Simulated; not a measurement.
# Nb2Cs4Se8Ag2, r2SCAN: a self-consistent calculation at fixed positions

Program: an electronic-structure code (development build), plane waves with its own PAW datasets. The cell matches entry 1509286 of the Crystallography Open Database, at 1.010 times its volume per atom.

## Input

Lengths are in Å, energies in eV and positions fractional. Keys for the starting density, mixing and convergence are left out.

```yaml
crystal:
  lattice:
    - [0.0, 7.26181701, 12.66916876]
    - [3.06568797, 0.0, 12.66916876]
    - [3.06568797, 7.26181701, 0.0]
  atoms:
    - { symbol: Nb, position: [0.625, 0.625, 0.625] }
    - { symbol: Nb, position: [0.375, 0.375, 0.375] }
    - { symbol: Cs, position: [0.1951, 0.1951, 0.5549] }
    - { symbol: Cs, position: [0.5549, 0.5549, 0.1951] }
    - { symbol: Cs, position: [0.8049, 0.8049, 0.4451] }
    - { symbol: Cs, position: [0.4451, 0.4451, 0.8049] }
    - { symbol: Se, position: [0.8025, 0.5593, 0.2507] }
    - { symbol: Se, position: [0.5593, 0.8025, 0.8875] }
    - { symbol: Se, position: [0.8875, 0.2507, 0.5593] }
    - { symbol: Se, position: [0.2507, 0.8875, 0.8025] }
    - { symbol: Se, position: [0.1975, 0.4407, 0.7493] }
    - { symbol: Se, position: [0.4407, 0.1975, 0.1125] }
    - { symbol: Se, position: [0.1125, 0.7493, 0.4407] }
    - { symbol: Se, position: [0.7493, 0.1125, 0.1975] }
    - { symbol: Ag, position: [0.125, 0.125, 0.125] }
    - { symbol: Ag, position: [0.875, 0.875, 0.875] }
kpoints:
  mp_grid: { grid: [3, 3, 3], shift: [0.0, 0.0, 0.0] }
magnetization:
  spin_polarized: false
scf:
  occupations: { method: fermi_dirac }
  lower_state_search: "off"
hamiltonian:
  pseudopotentials: { kind: paw }
  xc: r2scan
basis:
  ecutwfc: 500
```

## Result

- Free energy: -90922.1745 eV per cell, -5682.6359 eV per atom (its zero depends on the PAW datasets)
- Energy extrapolated to zero smearing: -90922.1744 eV per cell
- Valence electrons: 228
- k-points at the start of the run: 8
- Spin: not polarised

Electrons near each atom are the smooth valence density's integral over a sphere (radii in Å: Nb 1.40, Cs 1.40, Se 1.40, Ag 1.40). The spheres may overlap, only waves up to 11 Å⁻¹ are summed, and the values aren't ionic charges.

| Atom | Electrons |
|---|---|
| Nb 1 | 11.43 |
| Nb 2 | 11.43 |
| Cs 3 | 6.68 |
| Cs 4 | 6.68 |
| Cs 5 | 6.68 |
| Cs 6 | 6.68 |
| Se 7 | 15.11 |
| Se 8 | 15.11 |
| Se 9 | 15.11 |
| Se 10 | 15.11 |
| Se 11 | 15.11 |
| Se 12 | 15.11 |
| Se 13 | 15.11 |
| Se 14 | 15.11 |
| Ag 15 | 18.12 |
| Ag 16 | 18.12 |

Long-wave Fourier components of the smooth valence density, as its integral over the cell times exp(-iG·r), in electrons:

| h k l | d, Å | Re | Im |
|---|---|---|---|
| 2 2 0 | 6.335 | -70.2 | 0.00 |
| 0 1 -1 | 6.300 | 68.1 | 0.00 |
| 2 1 1 | 6.300 | -68.1 | 0.00 |
| 0 0 1 | 5.513 | 5.63 | 0.00 |
| 0 1 0 | 5.513 | 5.63 | 0.00 |
| 1 0 0 | 5.513 | 5.63 | 0.00 |
| 1 1 1 | 5.513 | -5.63 | 0.00 |
| 1 1 -1 | 4.695 | -19.9 | 0.00 |
| 1 2 0 | 4.695 | 19.9 | 0.00 |
| 2 1 0 | 4.695 | 19.9 | 0.00 |
| 2 2 1 | 4.695 | 19.9 | 0.00 |
| 2 2 -1 | 3.772 | -40.2 | 0.00 |
| 2 3 0 | 3.772 | -40.2 | 0.00 |
| 3 2 0 | 3.772 | -40.2 | 0.00 |

This state isn't known to be the ground state.
